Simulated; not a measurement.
# LaRbO2, a composed functional: a self-consistent calculation at fixed positions

Program: an electronic-structure code (development build), plane waves with its own PAW datasets. The cell is a known structure type with other elements put in, at an estimated volume, with no exact symmetry. It was generated, and needn't be a real material.

## Input

Lengths are in Å, energies in eV and positions fractional. Keys for the starting density, mixing and convergence are left out.

```yaml
crystal:
  lattice:
    - [3.61643737, -0.00209206, 0.07634275]
    - [-1.81003087, 3.27411597, 0.02739371]
    - [0.13487748, -2.04948444, 6.72954858]
  atoms:
    - { symbol: La, position: [0.522638, 0.018257, 0.480368] }
    - { symbol: Rb, position: [0.991268, 0.060712, 0.033404] }
    - { symbol: O, position: [0.309477, 0.520766, 0.664214] }
    - { symbol: O, position: [0.816773, 0.570056, 0.339858] }
kpoints:
  mp_grid: { grid: [6, 6, 3], shift: [0.5, 0.0, 0.5] }
magnetization:
  spin_polarized: false
scf:
  occupations: { method: fermi_dirac }
  lower_state_search: "off"
hamiltonian:
  pseudopotentials: { kind: paw }
  xc: { exchange: { pbe: 0.68, rpbe: 0.32 }, correlation: pbe }
basis:
  ecutwfc: 420
```

## Result

- Free energy: -10663.3485 eV per cell, -2665.8371 eV per atom (its zero depends on the PAW datasets)
- Energy extrapolated to zero smearing: -10663.3485 eV per cell
- Valence electrons: 32
- k-points at the start of the run: 54
- Spin: not polarised

Electrons near each atom are the smooth valence density's integral over a sphere (radii in Å: La 1.40, Rb 1.40, O 0.95). The spheres may overlap, only waves up to 11 Å⁻¹ are summed, and the values aren't ionic charges.

| Atom | Electrons |
|---|---|
| La 1 | 8.42 |
| Rb 2 | 7.49 |
| O 3 | 5.60 |
| O 4 | 5.71 |

Long-wave Fourier components of the smooth valence density, as the integral over the cell of the density times exp(-iG·r), in electrons:

| h k l | d, Å | Re | Im |
|---|---|---|---|
| 0 0 1 | 6.765 | -7.60 | -2.46 |
| 0 0 2 | 3.382 | 4.57 | -0.58 |
| 0 1 -1 | 3.210 | 3.65 | -0.71 |
| 0 1 0 | 3.150 | -0.51 | 0.50 |
| 1 0 0 | 3.149 | 0.28 | 0.80 |
| 1 -1 0 | 3.121 | 0.86 | 1.82 |
| 1 -1 1 | 3.037 | -0.12 | 2.41 |
| 1 0 -1 | 2.971 | 0.55 | 2.98 |
| 1 0 1 | 2.751 | 13.9 | -3.53 |
| 0 1 -2 | 2.701 | 11.6 | -2.36 |
| 1 -1 -1 | 2.667 | 12.6 | 0.96 |
| 0 1 1 | 2.598 | 4.72 | -3.45 |
| 1 -1 2 | 2.517 | 6.80 | -1.47 |
| 1 0 -2 | 2.430 | 6.42 | -0.07 |

This state isn't known to be the ground state.
